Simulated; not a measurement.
# O6Sr2MnW, PBE +U: a self-consistent calculation at fixed positions

Program: an electronic-structure code (development build), plane waves with its own PAW datasets. The cell is a known structure type with other elements put in, at an estimated volume. It was generated, and needn't be a real material.

## Input

Lengths are in Å, energies in eV and positions fractional. Keys for the starting density, mixing and convergence are left out.

```yaml
crystal:
  lattice:
    - [0.0, 5.377647, 0.0]
    - [5.377647, 0.0, 0.0]
    - [2.688824, 2.688824, -4.168374]
  atoms:
    - { symbol: O, position: [0.2261, 0.2261, 0.5478] }
    - { symbol: O, position: [0.7739, 0.7739, 0.4522] }
    - { symbol: Sr, position: [0.75, 0.25, 0.5] }
    - { symbol: Sr, position: [0.25, 0.75, 0.5] }
    - { symbol: O, position: [0.2872, 0.207, 0.0] }
    - { symbol: O, position: [0.207, 0.7128, 0.0] }
    - { symbol: O, position: [0.7128, 0.793, 0.0] }
    - { symbol: O, position: [0.793, 0.2872, 0.0] }
    - { symbol: Mn, position: [0.5, 0.5, 0.0], spin: 4.5 }
    - { symbol: W, position: [0.0, 0.0, 0.0], spin: 1.0 }
kpoints:
  mp_grid: { grid: [4, 4, 4], shift: [0.0, 0.0, 0.0] }
magnetization:
  spin_polarized: true
scf:
  occupations: { method: fermi_dirac }
hamiltonian:
  pseudopotentials: { kind: paw }
  xc: pbe
  hubbard:
    sites: [{ species: Mn, l: d, u_eff: 4.48 }]
    projectors: all-electron-ortho-atomic
basis:
  ecutwfc: 420
```

## Result

- Free energy: -24784.4382 eV per cell, -2478.4438 eV per atom (its zero depends on the PAW datasets)
- Energy extrapolated to zero smearing: -24784.4281 eV per cell
- Valence electrons: 85
- k-points at the start of the run: 36 (the crystal's symmetry wasn't imposed)
- Spin: collinear
- Total spin moment of the cell: about 4.9 μB

Electrons near each atom are the smooth valence density's integral over a sphere (radii in Å: O 0.95, Sr 1.40, Mn 1.40, W 1.40). The spheres may overlap, only waves up to 11 Å⁻¹ are summed, and the values aren't ionic charges. The spin moments are the program's own, from other spheres that don't overlap.

| Atom | Electrons | Spin moment, μB |
|---|---|---|
| O 1 | 5.79 | 0.04 |
| O 2 | 5.79 | 0.04 |
| Sr 3 | 8.08 | 0.00 |
| Sr 4 | 8.08 | 0.00 |
| O 5 | 5.82 | 0.03 |
| O 6 | 5.82 | 0.03 |
| O 7 | 5.82 | 0.03 |
| O 8 | 5.82 | 0.03 |
| Mn 9 | 14.98 | 3.88 |
| W 10 | 13.85 | 0.05 |

Eigenvalues of the Hubbard occupation matrices (spin up; spin down):

- Mn 9 3d: 0.94 0.98 0.99 0.99 0.99; 0.04 0.04 0.05 0.08 0.14

Long-wave Fourier components of the smooth valence density, as the integral over the cell of the density times exp(-iG·r), in electrons:

| h k l | d, Å | Re | Im |
|---|---|---|---|
| 0 1 1 | 4.519 | -0.42 | 0.00 |
| 1 0 1 | 4.519 | -0.42 | 0.00 |
| 0 1 0 | 4.519 | -0.42 | 0.00 |
| 1 0 0 | 4.519 | -0.42 | 0.00 |
| 0 0 1 | 4.168 | 19.9 | 0.00 |
| 1 -1 0 | 3.803 | 17.6 | 0.00 |
| 1 1 1 | 3.803 | 17.6 | 0.00 |
| 1 1 2 | 2.809 | 15.7 | 0.00 |
| 1 -1 1 | 2.809 | 15.7 | 0.00 |
| 1 -1 -1 | 2.809 | 15.7 | 0.00 |
| 1 1 0 | 2.809 | 15.7 | 0.00 |
| 0 2 1 | 2.689 | 17.8 | 0.00 |
| 2 0 1 | 2.689 | 17.8 | 0.00 |
| 0 1 2 | 2.469 | -6.66 | 0.00 |

This state isn't known to be the ground state.
